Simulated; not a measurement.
# N2Ag2O2C2, r2SCAN: a self-consistent calculation at fixed positions

Program: an electronic-structure code (development build), plane waves with its own PAW datasets. The cell matches entry 2310529 of the Crystallography Open Database, at 0.978 times its volume per atom.

## Input

Lengths are in Å, energies in eV and positions fractional. Keys for the starting density, mixing and convergence are left out.

```yaml
crystal:
  lattice:
    - [5.43226, 0.0, 0.0]
    - [0.0, 6.324568, 0.0]
    - [0.0, 0.0, 3.390572]
  atoms:
    - { symbol: "N", position: [0.7865, 0.25, 0.2211] }
    - { symbol: "N", position: [0.2135, 0.75, 0.7789] }
    - { symbol: Ag, position: [0.0, 0.0, 0.0] }
    - { symbol: Ag, position: [0.0, 0.5, 0.0] }
    - { symbol: O, position: [0.3772, 0.25, 0.4415] }
    - { symbol: O, position: [0.6228, 0.75, 0.5585] }
    - { symbol: C, position: [0.5792, 0.25, 0.3259] }
    - { symbol: C, position: [0.4208, 0.75, 0.6741] }
kpoints:
  mp_grid: { grid: [4, 3, 5], shift: [0.0, 0.0, 0.5] }
magnetization:
  spin_polarized: false
scf:
  occupations: { method: fermi_dirac }
  lower_state_search: "off"
hamiltonian:
  pseudopotentials: { kind: paw }
  xc: r2scan
basis:
  ecutwfc: 500
```

## Result

- Free energy: -17614.9773 eV per cell, -2201.8722 eV per atom (its zero depends on the PAW datasets)
- Energy extrapolated to zero smearing: -17614.9773 eV per cell
- Valence electrons: 68
- k-points at the start of the run: 22
- Spin: not polarised

Electrons near each atom are the smooth valence density's integral over a sphere (radii in Å: N 1.02, Ag 1.40, O 0.95, C 1.06). The spheres may overlap, only waves up to 11 Å⁻¹ are summed, and the values aren't ionic charges.

| Atom | Electrons |
|---|---|
| N 1 | 5.49 |
| N 2 | 5.49 |
| Ag 3 | 18.07 |
| Ag 4 | 18.07 |
| O 5 | 6.05 |
| O 6 | 6.05 |
| C 7 | 5.79 |
| C 8 | 5.79 |

Long-wave Fourier components of the smooth valence density, as its integral over the cell times exp(-iG·r), in electrons:

| h k l | d, Å | Re | Im |
|---|---|---|---|
| 1 0 0 | 5.432 | 21.7 | 0.00 |
| 1 1 0 | 4.121 | 3.50 | 0.00 |
| 1 -1 0 | 4.121 | -3.50 | 0.00 |
| 0 0 1 | 3.391 | 17.6 | 0.00 |
| 0 2 0 | 3.162 | 5.46 | 0.00 |
| 0 1 1 | 2.988 | -13.6 | 0.00 |
| 0 1 -1 | 2.988 | 13.6 | 0.00 |
| 1 0 1 | 2.876 | 38.0 | 0.00 |
| 1 0 -1 | 2.876 | 26.2 | 0.00 |
| 1 2 0 | 2.733 | 31.5 | 0.00 |
| 1 -2 0 | 2.733 | 31.5 | 0.00 |
| 2 0 0 | 2.716 | 19.8 | 0.00 |
| 1 1 1 | 2.618 | 9.00 | 0.00 |
| 1 1 -1 | 2.618 | 2.00 | 0.00 |

This state isn't known to be the ground state.
